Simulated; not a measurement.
# Cl4V2, LDA +U: a self-consistent calculation at fixed positions

Program: an electronic-structure code (development build), plane waves with its own PAW datasets. The cell is a known structure type with other elements put in, at an estimated volume. It was generated, and needn't be a real material.

## Input

Lengths are in Å, energies in eV and positions fractional. Keys for the starting density, mixing and convergence are left out.

```yaml
crystal:
  lattice:
    - [3.4687065, 1.67105551, 0.0]
    - [-3.4687065, 5.01316654, 0.0]
    - [0.02608844, 1.67105551, -5.8163063]
  atoms:
    - { symbol: Cl, position: [0.125, 0.375, 0.75] }
    - { symbol: Cl, position: [0.625, 0.875, 0.75] }
    - { symbol: Cl, position: [0.375, 0.125, 0.25] }
    - { symbol: Cl, position: [0.875, 0.625, 0.25] }
    - { symbol: V, position: [0.0, 0.0, 0.0] }
    - { symbol: V, position: [0.5, 0.5, 0.0] }
kpoints:
  mp_grid: { grid: [5, 3, 3], shift: [0.5, 0.0, 0.0] }
magnetization:
  spin_polarized: true
scf:
  occupations: { method: cold, width: 0.0271 }
hamiltonian:
  pseudopotentials: { kind: paw }
  xc: lda
  hubbard:
    projectors: all-electron-ortho-atomic
    sites: [{ species: V, l: d, u_eff: 4.4 }]
basis:
  ecutwfc: 420
```

## Result

- Free energy: -9898.9610 eV per cell, -1649.8268 eV per atom (its zero depends on the PAW datasets)
- Energy extrapolated to zero smearing: -9898.9610 eV per cell
- Valence electrons: 54
- k-points at the start of the run: 23 (the crystal's symmetry wasn't imposed)
- Spin: collinear
- Total spin moment of the cell: about 0.0 μB

Electrons near each atom are the smooth valence density's integral over a sphere (radii in Å: Cl 1.28, V 1.40). The spheres may overlap, only waves up to 11 Å⁻¹ are summed, and the values aren't ionic charges. The spin moments are the program's own, from other spheres that don't overlap.

| Atom | Electrons | Spin moment, μB |
|---|---|---|
| Cl 1 | 6.27 | 0.01 |
| Cl 2 | 6.27 | -0.01 |
| Cl 3 | 6.27 | -0.01 |
| Cl 4 | 6.27 | 0.01 |
| V 5 | 12.01 | 2.42 |
| V 6 | 12.01 | -2.42 |

Long-wave Fourier components of the smooth valence density, as the integral over the cell of the density times exp(-iG·r), in electrons:

| h k l | d, Å | Re | Im |
|---|---|---|---|
| 0 0 1 | 5.816 | 22.3 | 0.00 |
| 1 -1 0 | 3.469 | 18.3 | 0.00 |
| 1 -1 1 | 2.985 | 2.65 | 0.00 |
| 1 -1 -1 | 2.973 | 30.6 | 0.00 |
| 0 2 0 | 2.916 | 16.1 | 0.00 |
| 1 1 1 | 2.916 | 16.1 | 0.00 |
| 0 2 1 | 2.913 | 2.88 | 0.00 |
| 1 1 0 | 2.913 | 2.87 | 0.00 |
| 0 0 2 | 2.908 | 2.99 | 0.00 |
| 0 2 -1 | 2.380 | 22.9 | 0.00 |
| 1 1 2 | 2.380 | 22.9 | 0.00 |
| 1 1 -1 | 2.376 | 13.8 | 0.00 |
| 0 2 2 | 2.376 | 13.8 | 0.00 |
| 1 -1 2 | 2.233 | 12.6 | 0.00 |

This state isn't known to be the ground state.
